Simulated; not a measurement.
# F2, r2SCAN: a self-consistent calculation at fixed positions

Program: an electronic-structure code (development build), plane waves with its own PAW datasets. The system is an isolated atom, molecule or cluster in a periodic box.

## Input

Lengths are in Å, energies in eV and positions fractional. Keys for the starting density, mixing and convergence are left out.

```yaml
crystal:
  lattice:
    - [8.650242, 0.0, 0.0]
    - [0.0, 9.510199, 0.0]
    - [0.0, 0.0, 12.617858]
  atoms:
    - { symbol: F, position: [0.251635, 0.483345, 0.550149] }
    - { symbol: F, position: [0.242795, 0.547814, 0.441892] }
kpoints:
  mp_grid: { grid: [1, 1, 1], shift: [0.0, 0.0, 0.0] }
magnetization:
  spin_polarized: false
scf:
  occupations: { method: fermi_dirac }
  lower_state_search: "off"
hamiltonian:
  pseudopotentials: { kind: paw }
  xc: r2scan
basis:
  ecutwfc: 500
```

## Result

- Free energy: -1613.5441 eV per cell, -806.7720 eV per atom (its zero depends on the PAW datasets)
- Energy extrapolated to zero smearing: -1613.5441 eV per cell
- Valence electrons: 14
- k-points at the start of the run: 1
- Spin: not polarised

Electrons near each atom are the smooth valence density's integral over a sphere (radii in Å: F 0.96). The spheres may overlap, only waves up to 11 Å⁻¹ are summed, and the values aren't ionic charges.

| Atom | Electrons |
|---|---|
| F 1 | 6.50 |
| F 2 | 6.50 |

Long-wave Fourier components of the smooth valence density, as its integral over the cell times exp(-iG·r), in electrons:

| h k l | d, Å | Re | Im |
|---|---|---|---|
| 0 0 1 | 12.618 | -13.0 | -0.33 |
| 0 1 0 | 9.510 | -13.2 | 1.30 |
| 1 0 0 | 8.650 | 0.24 | -13.5 |
| 0 1 1 | 7.595 | 13.2 | -0.96 |
| 0 1 -1 | 7.595 | 11.4 | -1.41 |
| 1 0 1 | 7.135 | -0.53 | 12.4 |
| 1 0 -1 | 7.135 | 0.09 | 12.6 |
| 1 1 0 | 6.399 | 1.03 | 12.8 |
| 1 -1 0 | 6.399 | -1.47 | 12.7 |
| 0 0 2 | 6.309 | 10.2 | 0.51 |
| 1 1 1 | 5.707 | -0.70 | -12.7 |
| 1 1 -1 | 5.707 | -1.18 | -11.2 |
| 1 -1 1 | 5.707 | 1.52 | -10.8 |
| 1 -1 -1 | 5.707 | 1.15 | -12.7 |

This state isn't known to be the ground state.
